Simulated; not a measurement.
# Si2Rh2Mg, r2SCAN: a self-consistent calculation at fixed positions

Program: an electronic-structure code (development build), plane waves with its own PAW datasets. The cell is a known structure type with other elements put in, at an estimated volume. It was generated, and needn't be a real material.

## Input

Lengths are in Å, energies in eV and positions fractional. Keys for the starting density, mixing and convergence are left out.

```yaml
crystal:
  lattice:
    - [0.0, 0.0, 3.600517]
    - [3.850775, -2.555034, 1.800259]
    - [3.850775, 2.555034, -1.800259]
  atoms:
    - { symbol: Si, position: [0.7898, 0.7102, 0.2898] }
    - { symbol: Si, position: [0.2102, 0.2898, 0.7102] }
    - { symbol: Rh, position: [0.5, 0.71145, 0.71145] }
    - { symbol: Rh, position: [0.5, 0.28855, 0.28855] }
    - { symbol: Mg, position: [0.0, 0.0, 0.0] }
kpoints:
  mp_grid: { grid: [6, 4, 4], shift: [0.0, 0.5, 0.5] }
magnetization:
  spin_polarized: false
scf:
  occupations: { method: fermi_dirac }
  lower_state_search: "off"
hamiltonian:
  pseudopotentials: { kind: paw }
  xc: r2scan
basis:
  ecutwfc: 500
```

## Result

- Free energy: -16034.8327 eV per cell, -3206.9665 eV per atom (its zero depends on the PAW datasets)
- Energy extrapolated to zero smearing: -16034.7881 eV per cell
- Valence electrons: 52
- k-points at the start of the run: 32
- Spin: not polarised

Electrons near each atom are the smooth valence density's integral over a sphere (radii in Å: Si 1.40, Rh 1.40, Mg 1.40). The spheres may overlap, only waves up to 11 Å⁻¹ are summed, and the values aren't ionic charges.

| Atom | Electrons |
|---|---|
| Si 1 | 3.83 |
| Si 2 | 3.83 |
| Rh 3 | 16.26 |
| Rh 4 | 16.26 |
| Mg 5 | 9.70 |

Long-wave Fourier components of the smooth valence density, as its integral over the cell times exp(-iG·r), in electrons:

| h k l | d, Å | Re | Im |
|---|---|---|---|
| 0 0 1 | 4.258 | 0.70 | 0.00 |
| 0 1 0 | 4.258 | 0.70 | 0.00 |
| 0 1 1 | 3.851 | -11.0 | 0.00 |
| 1 0 -1 | 3.262 | 10.2 | 0.00 |
| 1 1 0 | 3.262 | 10.2 | 0.00 |
| 1 0 0 | 2.943 | -13.6 | 0.00 |
| 1 1 -1 | 2.943 | -13.6 | 0.00 |
| 0 1 -1 | 2.555 | 24.0 | 0.00 |
| 1 0 -2 | 2.338 | 21.1 | 0.00 |
| 1 2 0 | 2.338 | 21.1 | 0.00 |
| 1 1 1 | 2.338 | 21.1 | 0.00 |
| 1 -1 -1 | 2.338 | 21.1 | 0.00 |
| 0 2 1 | 2.294 | 16.8 | 0.00 |
| 0 1 2 | 2.294 | 16.8 | 0.00 |

This state isn't known to be the ground state.
